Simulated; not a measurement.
# Ag2AsKO4, a composed functional: a self-consistent calculation at fixed positions

Program: an electronic-structure code (development build), plane waves with its own PAW datasets. The cell is a slab in vacuum. It was generated, and needn't be a real material.

## Input

Lengths are in Å, energies in eV and positions fractional. Keys for the starting density, mixing and convergence are left out.

```yaml
crystal:
  lattice:
    - [5.327502, 0.0, 0.0]
    - [-2.138934, 5.036763, 0.0]
    - [0.0, 0.0, 12.023472]
  atoms:
    - { symbol: Ag, position: [0.129621, 0.953697, 0.322177] }
    - { symbol: Ag, position: [0.432968, 0.587385, 0.141765] }
    - { symbol: As, position: [0.063484, 0.922911, 0.045886] }
    - { symbol: K, position: [0.765071, 0.262892, 0.223863] }
    - { symbol: O, position: [0.661146, 0.686023, 0.297483] }
    - { symbol: O, position: [0.240845, 0.128162, 0.156819] }
    - { symbol: O, position: [0.051005, 0.602757, 0.063919] }
    - { symbol: O, position: [0.772609, 0.94358, 0.039694] }
kpoints:
  mp_grid: { grid: [4, 4, 1], shift: [0.5, 0.5, 0.0] }
magnetization:
  spin_polarized: false
scf:
  occupations: { method: fermi_dirac, width: 0.0311 }
  lower_state_search: "off"
hamiltonian:
  pseudopotentials: { kind: paw }
  xc: { exchange: b88, correlation: lyp }
basis:
  ecutwfc: 420
```

## Result

- Free energy: -23893.4664 eV per cell, -2986.6833 eV per atom (its zero depends on the PAW datasets)
- Energy extrapolated to zero smearing: -23893.4656 eV per cell
- Valence electrons: 86
- k-points at the start of the run: 8
- Spin: not polarised

Electrons near each atom are the smooth valence density's integral over a sphere (radii in Å: Ag 1.40, As 1.40, K 1.40, O 0.95). The spheres may overlap, only waves up to 11 Å⁻¹ are summed, and the values aren't ionic charges.

| Atom | Electrons |
|---|---|
| Ag 1 | 17.84 |
| Ag 2 | 17.92 |
| As 3 | 15.94 |
| K 4 | 7.87 |
| O 5 | 5.40 |
| O 6 | 5.69 |
| O 7 | 5.64 |
| O 8 | 5.77 |

Long-wave Fourier components of the smooth valence density, as its integral over the cell times exp(-iG·r), in electrons:

| h k l | d, Å | Re | Im |
|---|---|---|---|
| 0 0 1 | 12.024 | 31.6 | -57.8 |
| 0 0 2 | 6.012 | -8.08 | -21.5 |
| 0 1 0 | 5.037 | 14.5 | 18.3 |
| 1 0 0 | 4.904 | 11.7 | -13.0 |
| 0 1 1 | 4.646 | 7.56 | 2.30 |
| 0 1 -1 | 4.646 | -9.90 | 14.8 |
| 1 0 1 | 4.541 | -5.75 | -5.12 |
| 1 0 -1 | 4.541 | 12.9 | -1.18 |
| 1 -1 0 | 4.501 | 23.6 | -9.79 |
| 1 -1 1 | 4.216 | 0.30 | -9.60 |
| 1 -1 -1 | 4.216 | 13.3 | 21.5 |
| 0 0 3 | 4.008 | 10.4 | -12.7 |
| 0 1 2 | 3.861 | 6.35 | 21.3 |
| 0 1 -2 | 3.861 | 2.46 | -6.99 |

This state isn't known to be the ground state.
